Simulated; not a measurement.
# CaF5Ti, PBE with spin-orbit coupling: a self-consistent calculation at fixed positions

Program: an electronic-structure code (development build), plane waves with its own PAW datasets. The cell is a crystal's, with a point defect. It was generated, and needn't be a real material.

## Input

Lengths are in Å, energies in eV and positions fractional. Keys for the starting density, mixing and convergence are left out.

```yaml
crystal:
  lattice:
    - [2.673721, 1.639218, 4.589372]
    - [-2.956857, 1.724156, 4.732727]
    - [-2.74173, -4.8815, 0.028861]
  atoms:
    - { symbol: Ca, position: [0.997086, 0.500136, 0.499878] }
    - { symbol: F, position: [0.472418, 0.716565, 0.234719] }
    - { symbol: F, position: [0.971024, 0.228952, 0.725241] }
    - { symbol: F, position: [0.95484, 0.243399, 0.23347] }
    - { symbol: F, position: [0.535435, 0.26964, 0.768928] }
    - { symbol: F, position: [0.042599, 0.766701, 0.283918] }
    - { symbol: Ti, position: [0.999234, 0.997327, 0.996653], spin: 1, spin_axis: [0.48101, 0.2949, 0.82563] }
kpoints:
  mp_grid: { grid: [5, 4, 4], shift: [0.5, 0.5, 0.5] }
magnetization:
  noncollinear: true
  spin_orbit: true
scf:
  occupations: { method: cold, width: 0.0139 }
hamiltonian:
  pseudopotentials: { kind: paw_fr }
  xc: pbe
basis:
  ecutwfc: 420
```

## Result

- Free energy: -8367.4854 eV per cell, -1195.3551 eV per atom (its zero depends on the PAW datasets)
- Energy extrapolated to zero smearing: -8367.4854 eV per cell
- Valence electrons: 57
- k-points at the start of the run: 80
- Spin: spinor wavefunctions
- Total spin moment of the cell: about (0.0, 0.0, 1.0) μB

Electrons near each atom are the smooth valence density's integral over a sphere (radii in Å: Ca 1.40, F 0.96, Ti 1.40). The spheres may overlap, only waves up to 11 Å⁻¹ are summed, and the values aren't ionic charges. The spin moments are the program's own, under a smooth weight round each atom that overlaps its neighbours', so an atom can show some of a neighbour's spin and they needn't add up to the total.

| Atom | Electrons | Spin moment (x, y, z), μB |
|---|---|---|
| Ca 1 | 8.84 | 0.00, 0.00, 0.01 |
| F 2 | 6.76 | 0.00, 0.00, 0.03 |
| F 3 | 6.74 | 0.00, 0.00, 0.04 |
| F 4 | 6.73 | 0.00, 0.00, 0.07 |
| F 5 | 6.77 | 0.00, 0.00, 0.05 |
| F 6 | 6.74 | 0.00, 0.00, 0.05 |
| Ti 7 | 11.80 | -0.02, 0.01, 0.68 |

Long-wave Fourier components of the smooth valence density, as its integral over the cell times exp(-iG·r), in electrons:

| h k l | d, Å | Re | Im |
|---|---|---|---|
| 0 1 0 | 4.739 | 1.44 | -6.48 |
| 1 1 0 | 4.642 | 12.8 | -6.15 |
| 0 0 1 | 4.617 | 1.45 | -6.28 |
| 1 0 -1 | 4.508 | 2.29 | 6.16 |
| 1 1 -1 | 4.050 | 21.2 | 1.90 |
| 0 1 1 | 4.031 | 33.2 | -0.35 |
| 1 0 0 | 3.936 | 21.0 | 1.71 |
| 1 2 0 | 2.920 | 7.06 | -0.89 |
| 0 1 -1 | 2.871 | -3.68 | -1.42 |
| 1 1 1 | 2.821 | 7.06 | -2.47 |
| 1 -1 -1 | 2.812 | 7.06 | -0.55 |
| 1 0 -2 | 2.799 | 7.11 | -0.76 |
| 2 1 -1 | 2.777 | -2.67 | 3.17 |
| 1 2 -1 | 2.486 | -4.04 | -5.01 |

This state isn't known to be the ground state.
